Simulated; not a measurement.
# RbPd3Si, PBE: a self-consistent calculation at fixed positions

Program: an electronic-structure code (development build), plane waves with its own PAW datasets. The cell is a known structure type with other elements put in, then strained and with its atoms displaced. It was generated, and needn't be a real material.

## Input

Lengths are in Å, energies in eV and positions fractional. Keys for the starting density, mixing and convergence are left out.

```yaml
crystal:
  lattice:
    - [4.527219, -0.042262, 0.038553]
    - [-0.042262, 4.58512, -0.009389]
    - [0.038553, -0.009389, 4.494675]
  atoms:
    - { symbol: Rb, position: [0.965854, 0.962909, 0.980797] }
    - { symbol: Pd, position: [0.981162, 0.462022, 0.472908] }
    - { symbol: Pd, position: [0.444533, 0.006272, 0.454355] }
    - { symbol: Pd, position: [0.464056, 0.48316, 0.057054] }
    - { symbol: Si, position: [0.542024, 0.453252, 0.482423] }
kpoints:
  mp_grid: { grid: [4, 4, 4], shift: [0.5, 0.0, 0.0] }
magnetization:
  spin_polarized: false
scf:
  occupations: { method: fermi_dirac }
  lower_state_search: "off"
hamiltonian:
  pseudopotentials: { kind: paw }
  xc: pbe
basis:
  ecutwfc: 420
```

## Result

- Free energy: -24819.8737 eV per cell, -4963.9747 eV per atom (its zero depends on the PAW datasets)
- Energy extrapolated to zero smearing: -24819.8215 eV per cell
- Valence electrons: 67
- k-points at the start of the run: 32
- Spin: not polarised

Electrons near each atom are the smooth valence density's integral over a sphere (radii in Å: Rb 1.40, Pd 1.40, Si 1.40). The spheres may overlap, only waves up to 11 Å⁻¹ are summed, and the values aren't ionic charges.

| Atom | Electrons |
|---|---|
| Rb 1 | 7.58 |
| Pd 2 | 17.56 |
| Pd 3 | 17.46 |
| Pd 4 | 17.59 |
| Si 5 | 5.60 |

Long-wave Fourier components of the smooth valence density, as its integral over the cell times exp(-iG·r), in electrons:

| h k l | d, Å | Re | Im |
|---|---|---|---|
| 0 1 0 | 4.585 | -10.5 | -4.93 |
| 1 0 0 | 4.526 | -9.73 | -4.59 |
| 0 0 1 | 4.494 | -11.0 | -11.4 |
| 1 -1 0 | 3.251 | -5.76 | -2.64 |
| 1 0 1 | 3.217 | -8.49 | 6.73 |
| 0 1 -1 | 3.216 | -4.56 | -0.02 |
| 0 1 1 | 3.203 | -7.10 | 7.13 |
| 1 1 0 | 3.192 | -6.24 | -2.04 |
| 1 0 -1 | 3.162 | -4.51 | -5.51 |
| 1 -1 1 | 2.653 | 31.6 | 5.25 |
| 1 -1 -1 | 2.616 | 32.1 | 2.97 |
| 1 1 1 | 2.614 | 29.9 | 12.3 |
| 1 1 -1 | 2.591 | 30.6 | 9.83 |
| 0 2 0 | 2.292 | 28.1 | 6.58 |

This state isn't known to be the ground state.
